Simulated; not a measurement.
# YbB2Ru3, a composed functional: a self-consistent calculation at fixed positions

Program: an electronic-structure code (development build), plane waves with its own PAW datasets. The cell is strained, with displaced atoms. It was generated, and needn't be a real material.

## Input

Lengths are in Å, energies in eV and positions fractional. Keys for the starting density, mixing and convergence are left out.

```yaml
crystal:
  lattice:
    - [2.796066, 4.809491, -0.006149]
    - [-2.730356, 4.771553, 0.008715]
    - [-0.008184, 0.000816, 3.023359]
  atoms:
    - { symbol: Yb, position: [0.038175, 0.009604, 0.986777] }
    - { symbol: B, position: [0.332011, 0.335818, 0.913128] }
    - { symbol: B, position: [0.671998, 0.685409, 0.976101] }
    - { symbol: Ru, position: [0.542773, 0.487174, 0.43683] }
    - { symbol: Ru, position: [0.544454, 0.99962, 0.477998] }
    - { symbol: Ru, position: [0.037164, 0.473735, 0.473543] }
kpoints:
  mp_grid: { grid: [4, 4, 6], shift: [0.5, 0.5, 0.0] }
magnetization:
  spin_polarized: false
scf:
  occupations: { method: gaussian, width: 0.0195 }
  lower_state_search: "off"
hamiltonian:
  pseudopotentials: { kind: paw }
  xc:
    exchange: { pbe: { weight: 1.0, kappa: 1.113, mu: 0.159 } }
    correlation: { pbe: { weight: 1.0, beta: 0.0654 } }
basis:
  ecutwfc: 420
```

## Result

- Free energy: -31539.6748 eV per cell, -5256.6125 eV per atom (its zero depends on the PAW datasets)
- Energy extrapolated to zero smearing: -31539.6734 eV per cell
- Valence electrons: 78
- k-points at the start of the run: 48
- Spin: not polarised

Electrons near each atom are the smooth valence density's integral over a sphere (radii in Å: Yb 1.40, B 1.15, Ru 1.40). The spheres may overlap, only waves up to 11 Å⁻¹ are summed, and the values aren't ionic charges.

| Atom | Electrons |
|---|---|
| Yb 1 | 22.12 |
| B 2 | 3.26 |
| B 3 | 3.11 |
| Ru 4 | 15.39 |
| Ru 5 | 15.53 |
| Ru 6 | 15.54 |

Long-wave Fourier components of the smooth valence density, as its integral over the cell times exp(-iG·r), in electrons:

| h k l | d, Å | Re | Im |
|---|---|---|---|
| 1 0 0 | 4.816 | 5.16 | -0.77 |
| 1 1 0 | 4.790 | 4.17 | -3.79 |
| 0 1 0 | 4.759 | 5.42 | -4.24 |
| 0 0 1 | 3.023 | -9.14 | -4.36 |
| 2 1 0 | 2.781 | 6.69 | -6.23 |
| 1 -1 0 | 2.763 | 9.16 | 0.34 |
| 1 2 0 | 2.749 | 8.16 | -1.60 |
| 1 0 -1 | 2.566 | 19.1 | -9.40 |
| 0 1 1 | 2.558 | 21.1 | 5.46 |
| 1 1 1 | 2.557 | 21.2 | -5.63 |
| 1 1 -1 | 2.556 | 21.6 | -5.82 |
| 1 0 1 | 2.555 | 22.0 | -2.05 |
| 0 1 -1 | 2.546 | 21.2 | -2.99 |
| 2 0 0 | 2.408 | 31.1 | -17.8 |

This state isn't known to be the ground state.
